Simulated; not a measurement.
# ITl2As2, r2SCAN: a self-consistent calculation at fixed positions

Program: an electronic-structure code (development build), plane waves with its own PAW datasets. The cell is a known structure type with other elements put in, at an estimated volume. It was generated, and needn't be a real material.

## Input

Lengths are in Å, energies in eV and positions fractional. Keys for the starting density, mixing and convergence are left out.

```yaml
crystal:
  lattice:
    - [0.0, 4.905735, 0.0]
    - [4.905735, 0.0, 0.0]
    - [2.452868, 2.452868, -5.791592]
  atoms:
    - { symbol: I, position: [0.0, 0.0, 0.0] }
    - { symbol: Tl, position: [0.75, 0.25, 0.5] }
    - { symbol: Tl, position: [0.25, 0.75, 0.5] }
    - { symbol: As, position: [0.3842, 0.3842, 0.2316] }
    - { symbol: As, position: [0.6158, 0.6158, 0.7684] }
kpoints:
  mp_grid: { grid: [4, 4, 3], shift: [0.5, 0.5, 0.5] }
magnetization:
  spin_polarized: false
scf:
  occupations: { method: cold, width: 0.0189 }
  lower_state_search: "off"
hamiltonian:
  pseudopotentials: { kind: paw }
  xc: r2scan
basis:
  ecutwfc: 500
```

## Result

- Free energy: -40173.5773 eV per cell, -8034.7155 eV per atom (its zero depends on the PAW datasets)
- Energy extrapolated to zero smearing: -40173.5772 eV per cell
- Valence electrons: 73
- k-points at the start of the run: 16
- Spin: not polarised

Electrons near each atom are the smooth valence density's integral over a sphere (radii in Å: I 1.40, Tl 1.40, As 1.40). The spheres may overlap, only waves up to 11 Å⁻¹ are summed, and the values aren't ionic charges.

| Atom | Electrons |
|---|---|
| I 1 | 15.07 |
| Tl 2 | 11.25 |
| Tl 3 | 11.25 |
| As 4 | 13.83 |
| As 5 | 13.83 |

Long-wave Fourier components of the smooth valence density, as its integral over the cell times exp(-iG·r), in electrons:

| h k l | d, Å | Re | Im |
|---|---|---|---|
| 0 0 1 | 5.792 | -3.70 | 0.00 |
| 0 1 0 | 4.517 | -5.08 | 0.00 |
| 1 0 0 | 4.517 | -5.08 | 0.00 |
| 0 1 1 | 4.517 | -5.07 | 0.00 |
| 1 0 1 | 4.517 | -5.07 | 0.00 |
| 1 -1 0 | 3.469 | 17.3 | 0.00 |
| 1 1 1 | 3.469 | 17.3 | 0.00 |
| 0 1 -1 | 3.034 | 21.9 | 0.00 |
| 1 0 -1 | 3.034 | 21.9 | 0.00 |
| 0 1 2 | 3.034 | 21.9 | 0.00 |
| 1 0 2 | 3.034 | 21.9 | 0.00 |
| 1 1 0 | 2.976 | 26.0 | 0.00 |
| 1 -1 1 | 2.976 | 26.0 | 0.00 |
| 1 -1 -1 | 2.976 | 26.0 | 0.00 |

This state isn't known to be the ground state.
